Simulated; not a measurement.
# As2ErMn2, r2SCAN: a self-consistent calculation at fixed positions

Program: an electronic-structure code (development build), plane waves with its own PAW datasets. The cell is a known structure type with other elements put in, at an estimated volume. It was generated, and needn't be a real material.

## Input

Lengths are in Å, energies in eV and positions fractional. Keys for the starting density, mixing and convergence are left out.

```yaml
crystal:
  lattice:
    - [2.099157, 3.635846, 0.0]
    - [-2.099157, 3.635846, 0.0]
    - [0.0, 0.0, 7.075536]
  atoms:
    - { symbol: As, position: [0.3333, 0.3334, 0.26] }
    - { symbol: As, position: [0.6667, 0.6666, 0.74] }
    - { symbol: Er, position: [0.0, 0.0, 0.0] }
    - { symbol: Mn, position: [0.3333, 0.3334, 0.62] }
    - { symbol: Mn, position: [0.6667, 0.6666, 0.38] }
kpoints:
  mp_grid: { grid: [5, 5, 3], shift: [0.0, 0.0, 0.0] }
magnetization:
  spin_polarized: false
scf:
  occupations: { method: cold, width: 0.037 }
  lower_state_search: standard
hamiltonian:
  pseudopotentials: { kind: paw }
  xc: r2scan
basis:
  ecutwfc: 500
```

## Result

- Free energy: -29633.5077 eV per cell, -5926.7015 eV per atom (its zero depends on the PAW datasets)
- Energy extrapolated to zero smearing: -29633.5058 eV per cell
- Valence electrons: 82
- k-points at the start of the run: 24
- Spin: not polarised

Electrons near each atom are the smooth valence density's integral over a sphere (radii in Å: As 1.40, Er 1.40, Mn 1.40). The spheres may overlap, only waves up to 11 Å⁻¹ are summed, and the values aren't ionic charges.

| Atom | Electrons |
|---|---|
| As 1 | 14.23 |
| As 2 | 14.23 |
| Er 3 | 19.89 |
| Mn 4 | 14.28 |
| Mn 5 | 14.28 |

Long-wave Fourier components of the smooth valence density, as its integral over the cell times exp(-iG·r), in electrons:

| h k l | d, Å | Re | Im |
|---|---|---|---|
| 0 0 1 | 7.075 | -2.02 | 0.00 |
| 0 1 0 | 3.636 | -6.64 | 0.00 |
| 1 0 0 | 3.636 | -6.62 | 0.00 |
| 1 1 0 | 3.636 | -6.62 | 0.00 |
| 0 0 2 | 3.538 | -4.74 | 0.00 |
| 0 1 1 | 3.234 | 18.4 | 0.00 |
| 0 1 -1 | 3.234 | 29.1 | 0.00 |
| 1 0 1 | 3.234 | 18.4 | 0.00 |
| 1 0 -1 | 3.234 | 29.1 | 0.00 |
| 1 1 1 | 3.234 | 29.1 | 0.00 |
| 1 1 -1 | 3.234 | 18.4 | 0.00 |
| 0 1 2 | 2.535 | 7.18 | 0.00 |
| 0 1 -2 | 2.535 | 35.2 | 0.00 |
| 1 0 2 | 2.535 | 7.17 | 0.00 |

This state isn't known to be the ground state.
